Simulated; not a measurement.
# Se2Rb4, PBE0: a self-consistent calculation at fixed positions

Program: an electronic-structure code (development build), plane waves with its own PAW datasets. The cell is strained, with displaced atoms. It was generated, and needn't be a real material.

## Input

Lengths are in Å, energies in eV and positions fractional. Keys for the starting density, mixing and convergence are left out.

```yaml
crystal:
  lattice:
    - [-3.937185, 0.023788, 3.759985]
    - [3.97041, 0.119746, 3.793209]
    - [0.095958, 7.673449, 0.143534]
  atoms:
    - { symbol: Se, position: [0.003489, 0.993229, 0.99354] }
    - { symbol: Se, position: [0.504617, 0.508739, 0.512257] }
    - { symbol: Rb, position: [0.998435, 0.502274, 0.252173] }
    - { symbol: Rb, position: [0.482959, 0.997535, 0.749447] }
    - { symbol: Rb, position: [0.985989, 0.508687, 0.745015] }
    - { symbol: Rb, position: [0.49354, 0.991387, 0.25595] }
kpoints:
  mp_grid: { grid: [2, 2, 2], shift: [0, 0, 0] }
magnetization:
  spin_polarized: false
scf:
  occupations: { method: fermi_dirac }
hamiltonian:
  pseudopotentials: { kind: paw }
  xc: pbe0
basis:
  ecutwfc: 420
```

## Result

The hybrid ran on the mesh above. Its free energy and density were then corrected to a 4×4×3 mesh, by adding the change that a PBE run showed between the two meshes.

- Free energy: -24026.0943 eV per cell, -4004.3491 eV per atom (its zero depends on the PAW datasets)
- Valence electrons: 68
- k-points at the start of the run: 8
- Spin: not polarised

Electrons near each atom are the smooth valence density's integral over a sphere (radii in Å: Se 1.40, Rb 1.40). The spheres may overlap, only waves up to 11 Å⁻¹ are summed, and the values aren't ionic charges.

| Atom | Electrons |
|---|---|
| Se 1 | 15.07 |
| Se 2 | 15.08 |
| Rb 3 | 7.48 |
| Rb 4 | 7.50 |
| Rb 5 | 7.50 |
| Rb 6 | 7.48 |

Long-wave Fourier components of the smooth valence density, as the integral over the cell of the density times exp(-iG·r), in electrons:

| h k l | d, Å | Re | Im |
|---|---|---|---|
| 0 0 1 | 7.668 | -0.62 | 1.82 |
| 0 1 0 | 5.481 | 0.00 | 2.35 |
| 1 0 0 | 5.438 | 0.01 | -0.23 |
| 0 1 1 | 4.555 | 27.3 | -0.67 |
| 1 0 1 | 4.457 | 27.1 | -1.20 |
| 1 0 -1 | 4.415 | 27.1 | -0.21 |
| 0 1 -1 | 4.369 | 27.1 | 0.28 |
| 1 -1 0 | 3.953 | 3.58 | -1.83 |
| 0 0 2 | 3.834 | 3.49 | -0.73 |
| 1 1 0 | 3.775 | 3.74 | -2.09 |
| 1 -1 -1 | 3.549 | -0.69 | -2.56 |
| 1 -1 1 | 3.479 | 1.53 | 0.40 |
| 1 1 1 | 3.438 | 0.87 | 2.67 |
| 1 1 -1 | 3.337 | 0.09 | -0.14 |

This state isn't known to be the ground state.
